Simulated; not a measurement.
# P4Ga2Na2K4, PBEsol: a self-consistent calculation at fixed positions

Program: an electronic-structure code (development build), plane waves with its own PAW datasets. The cell is a crystal's, with a point defect. It was generated, and needn't be a real material.

## Input

Lengths are in Å, energies in eV and positions fractional. Keys for the starting density, mixing and convergence are left out.

```yaml
crystal:
  lattice:
    - [0.202548, 0.148287, 6.241198]
    - [6.540127, 0.001088, 0.209257]
    - [3.169981, 6.989671, -2.848131]
  atoms:
    - { symbol: P, position: [0.732166, 0.513771, 0.984142] }
    - { symbol: Ga, position: [0.25128, 0.471886, 0.021153] }
    - { symbol: Na, position: [0.254647, 0.985145, 0.009207] }
    - { symbol: Na, position: [0.748991, 0.019033, 0.992082] }
    - { symbol: P, position: [0.592481, 0.59918, 0.195825] }
    - { symbol: P, position: [0.39424, 0.390203, 0.822892] }
    - { symbol: P, position: [0.89096, 0.785482, 0.80791] }
    - { symbol: Ga, position: [0.09547, 0.221562, 0.18659] }
    - { symbol: K, position: [0.828515, 0.399922, 0.654879] }
    - { symbol: K, position: [0.153329, 0.576867, 0.356556] }
    - { symbol: K, position: [0.67789, 0.065504, 0.352308] }
    - { symbol: K, position: [0.327236, 0.924109, 0.648142] }
kpoints:
  mp_grid: { grid: [3, 3, 3], shift: [0.0, 0.0, 0.0] }
magnetization:
  spin_polarized: false
scf:
  occupations: { method: methfessel_paxton, width: 0.1282 }
  lower_state_search: "off"
hamiltonian:
  pseudopotentials: { kind: paw }
  xc: pbesol
basis:
  ecutwfc: 420
```

## Result

- Free energy: -19464.2449 eV per cell, -1622.0204 eV per atom (its zero depends on the PAW datasets)
- Energy extrapolated to zero smearing: -19464.2449 eV per cell
- Valence electrons: 100
- k-points at the start of the run: 14
- Spin: not polarised

Electrons near each atom are the smooth valence density's integral over a sphere (radii in Å: P 1.39, Ga 1.40, Na 1.40, K 1.40). The spheres may overlap, only waves up to 11 Å⁻¹ are summed, and the values aren't ionic charges.

| Atom | Electrons |
|---|---|
| P 1 | 4.52 |
| Ga 2 | 12.39 |
| Na 3 | 8.43 |
| Na 4 | 8.41 |
| P 5 | 4.44 |
| P 6 | 4.51 |
| P 7 | 4.47 |
| Ga 8 | 12.26 |
| K 9 | 7.88 |
| K 10 | 7.88 |
| K 11 | 7.87 |
| K 12 | 7.87 |

Long-wave Fourier components of the smooth valence density, as its integral over the cell times exp(-iG·r), in electrons:

| h k l | d, Å | Re | Im |
|---|---|---|---|
| 0 0 1 | 7.057 | 23.6 | -8.31 |
| 0 1 0 | 5.931 | -1.64 | -10.3 |
| 0 1 1 | 5.922 | -9.78 | -5.04 |
| 1 0 0 | 5.799 | 6.62 | -11.7 |
| 1 0 -1 | 5.599 | 7.54 | -3.37 |
| 1 1 0 | 4.658 | -4.72 | 0.65 |
| 1 -1 -1 | 4.368 | -1.00 | 14.9 |
| 1 1 1 | 3.950 | 2.48 | 8.55 |
| 1 0 1 | 3.842 | -4.95 | -15.6 |
| 1 1 -1 | 3.828 | -5.89 | 0.65 |
| 0 1 -1 | 3.821 | 8.83 | -5.02 |
| 0 1 2 | 3.814 | -4.36 | 4.06 |
| 1 -1 0 | 3.773 | -4.84 | 13.8 |
| 1 0 -2 | 3.671 | 2.97 | -1.47 |

This state isn't known to be the ground state.
